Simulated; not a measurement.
# H2SrGa2, PBE0: a self-consistent calculation at fixed positions

Program: an electronic-structure code (development build), plane waves with its own PAW datasets. The cell is a known structure type with other elements put in, at an estimated volume. It was generated, and needn't be a real material.

## Input

Lengths are in Å, energies in eV and positions fractional. Keys for the starting density, mixing and convergence are left out.

```yaml
crystal:
  lattice:
    - [2.195323, 3.802409, 0.0]
    - [-2.195323, 3.802409, 0.0]
    - [0.0, 0.0, 4.74986]
  atoms:
    - { symbol: H, position: [0.3333, 0.3334, 0.1232] }
    - { symbol: H, position: [0.6667, 0.6666, 0.8768] }
    - { symbol: Sr, position: [0.0, 0.0, 0.0] }
    - { symbol: Ga, position: [0.3333, 0.3334, 0.468] }
    - { symbol: Ga, position: [0.6667, 0.6666, 0.532] }
kpoints:
  mp_grid: { grid: [3, 3, 2], shift: [0, 0, 0] }
magnetization:
  spin_polarized: false
scf:
  occupations: { method: fermi_dirac }
hamiltonian:
  pseudopotentials: { kind: paw }
  xc: pbe0
basis:
  ecutwfc: 420
```

## Result

The hybrid ran on the mesh above. Its free energy and density were then corrected to a 5×5×4 mesh, by adding the change that a PBE run showed between the two meshes.

- Free energy: -11147.5578 eV per cell, -2229.5116 eV per atom (its zero depends on the PAW datasets)
- Valence electrons: 38
- k-points at the start of the run: 8
- Spin: not polarised

Electrons near each atom are the smooth valence density's integral over a sphere (radii in Å: H 0.66, Sr 1.40, Ga 1.40). The spheres may overlap, only waves up to 11 Å⁻¹ are summed, and the values aren't ionic charges.

| Atom | Electrons |
|---|---|
| H 1 | 0.68 |
| H 2 | 0.68 |
| Sr 3 | 8.01 |
| Ga 4 | 12.28 |
| Ga 5 | 12.28 |

Long-wave Fourier components of the smooth valence density, as its integral over the cell times exp(-iG·r), in electrons:

| h k l | d, Å | Re | Im |
|---|---|---|---|
| 0 0 1 | 4.750 | -13.6 | 0.00 |
| 0 1 0 | 3.802 | -5.23 | 0.00 |
| 1 1 0 | 3.802 | -5.21 | 0.00 |
| 1 0 0 | 3.802 | -5.21 | 0.00 |
| 0 1 1 | 2.968 | 8.88 | 0.00 |
| 0 1 -1 | 2.968 | 16.9 | 0.00 |
| 1 0 1 | 2.968 | 8.87 | 0.00 |
| 1 0 -1 | 2.968 | 16.9 | 0.00 |
| 1 1 1 | 2.968 | 16.9 | 0.00 |
| 1 1 -1 | 2.968 | 8.87 | 0.00 |
| 0 0 2 | 2.375 | 18.0 | 0.00 |
| 1 2 0 | 2.195 | 18.6 | 0.00 |
| 1 -1 0 | 2.195 | 18.6 | 0.00 |
| 2 1 0 | 2.195 | 18.6 | 0.00 |

This state isn't known to be the ground state.
